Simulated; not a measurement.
# Sc3Ag3Sn3, PBE: a self-consistent calculation at fixed positions

Program: an electronic-structure code (development build), plane waves with its own PAW datasets. The cell is strained, with displaced atoms. It was generated, and needn't be a real material.

## Input

Lengths are in Å, energies in eV and positions fractional. Keys for the starting density, mixing and convergence are left out.

```yaml
crystal:
  lattice:
    - [3.421893, 6.353909, -0.079539]
    - [-3.43483, 6.361378, -0.190093]
    - [0.067734, -0.095377, 4.515997]
  atoms:
    - { symbol: Sc, position: [0.537736, 0.406694, 0.513871] }
    - { symbol: Sc, position: [0.41652, 0.997499, 0.495141] }
    - { symbol: Sc, position: [0.015232, 0.583947, 0.548363] }
    - { symbol: Ag, position: [0.257327, 0.745261, 0.01515] }
    - { symbol: Ag, position: [0.722402, 0.944782, 0.9639] }
    - { symbol: Ag, position: [0.98014, 0.248445, 0.099653] }
    - { symbol: Sn, position: [0.683696, 0.674165, 0.027407] }
    - { symbol: Sn, position: [0.341985, 0.328461, 0.014265] }
    - { symbol: Sn, position: [0.980143, 0.012257, 0.456965] }
kpoints:
  mp_grid: { grid: [3, 3, 4], shift: [0.5, 0.0, 0.5] }
magnetization:
  spin_polarized: false
scf:
  occupations: { method: fermi_dirac }
  lower_state_search: "off"
hamiltonian:
  pseudopotentials: { kind: paw }
  xc: pbe
basis:
  ecutwfc: 420
```

## Result

- Free energy: -47252.3365 eV per cell, -5250.2596 eV per atom (its zero depends on the PAW datasets)
- Energy extrapolated to zero smearing: -47252.2807 eV per cell
- Valence electrons: 132
- k-points at the start of the run: 18
- Spin: not polarised

Electrons near each atom are the smooth valence density's integral over a sphere (radii in Å: Sc 1.40, Ag 1.40, Sn 1.40). The spheres may overlap, only waves up to 11 Å⁻¹ are summed, and the values aren't ionic charges.

| Atom | Electrons |
|---|---|
| Sc 1 | 9.45 |
| Sc 2 | 9.43 |
| Sc 3 | 9.45 |
| Ag 4 | 18.15 |
| Ag 5 | 18.54 |
| Ag 6 | 18.23 |
| Sn 7 | 12.80 |
| Sn 8 | 12.52 |
| Sn 9 | 12.47 |

Long-wave Fourier components of the smooth valence density, as the integral over the cell of the density times exp(-iG·r), in electrons:

| h k l | d, Å | Re | Im |
|---|---|---|---|
| 1 1 0 | 6.353 | 2.74 | 3.26 |
| 0 1 0 | 6.035 | 9.92 | 4.63 |
| 1 0 0 | 6.030 | 5.81 | 0.93 |
| 0 0 1 | 4.511 | 30.1 | -9.88 |
| 1 1 -1 | 3.754 | 7.54 | 4.32 |
| 0 1 -1 | 3.699 | 7.97 | 9.61 |
| 1 0 1 | 3.625 | -5.63 | -5.37 |
| 1 1 1 | 3.607 | -18.6 | -8.03 |
| 1 2 0 | 3.605 | -4.38 | 2.90 |
| 2 1 0 | 3.601 | 10.7 | -28.2 |
| 1 0 -1 | 3.600 | -0.76 | 11.3 |
| 0 1 1 | 3.534 | -8.55 | 7.30 |
| 1 -1 0 | 3.427 | 6.47 | 17.4 |
| 2 2 0 | 3.177 | 6.10 | -9.48 |

This state isn't known to be the ground state.
